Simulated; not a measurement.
# PtHgHf, PBE: a self-consistent calculation at fixed positions

Program: an electronic-structure code (development build), plane waves with its own PAW datasets. The cell is a known structure type with other elements put in, then strained and with its atoms displaced. It was generated, and needn't be a real material.

## Input

Lengths are in Å, energies in eV and positions fractional. Keys for the starting density, mixing and convergence are left out.

```yaml
crystal:
  lattice:
    - [0.00571, 3.1971, 3.142123]
    - [3.187467, -0.00444, 3.152273]
    - [3.14829, 3.168072, 0.034738]
  atoms:
    - { symbol: Pt, position: [0.553217, 0.449123, 0.556335] }
    - { symbol: Hg, position: [0.949176, 0.068531, 0.958679] }
    - { symbol: Hf, position: [0.252278, 0.178318, 0.325889] }
kpoints:
  mp_grid: { grid: [5, 5, 5], shift: [0.5, 0.5, 0.0] }
magnetization:
  spin_polarized: false
scf:
  occupations: { method: fermi_dirac }
  lower_state_search: "off"
hamiltonian:
  pseudopotentials: { kind: paw }
  xc: pbe
basis:
  ecutwfc: 420
```

## Result

- Free energy: -42056.2525 eV per cell, -14018.7508 eV per atom (its zero depends on the PAW datasets)
- Energy extrapolated to zero smearing: -42056.2161 eV per cell
- Valence electrons: 64
- k-points at the start of the run: 63
- Spin: not polarised

Electrons near each atom are the smooth valence density's integral over a sphere (radii in Å: Pt 1.40, Hg 1.40, Hf 1.40). The spheres may overlap, only waves up to 11 Å⁻¹ are summed, and the values aren't ionic charges.

| Atom | Electrons |
|---|---|
| Pt 1 | 17.17 |
| Hg 2 | 19.07 |
| Hf 3 | 24.37 |

Long-wave Fourier components of the smooth valence density, as its integral over the cell times exp(-iG·r), in electrons:

| h k l | d, Å | Re | Im |
|---|---|---|---|
| 0 1 0 | 3.669 | 9.45 | -27.5 |
| 1 1 1 | 3.663 | 3.14 | 26.1 |
| 1 0 0 | 3.653 | 1.33 | -10.7 |
| 0 0 1 | 3.609 | -6.92 | -9.06 |
| 1 0 1 | 3.185 | 3.83 | 8.39 |
| 0 1 1 | 3.165 | 6.23 | -2.09 |
| 1 1 0 | 3.130 | 7.90 | -9.20 |
| 1 -1 0 | 2.257 | 25.2 | -4.65 |
| 1 2 1 | 2.241 | 29.1 | 2.61 |
| 2 1 1 | 2.241 | 27.7 | -1.61 |
| 1 1 2 | 2.233 | 25.9 | -8.19 |
| 0 1 -1 | 2.223 | 21.0 | 9.89 |
| 1 0 -1 | 2.209 | 28.4 | 6.66 |
| 2 0 1 | 1.923 | 7.06 | 20.8 |

This state isn't known to be the ground state.
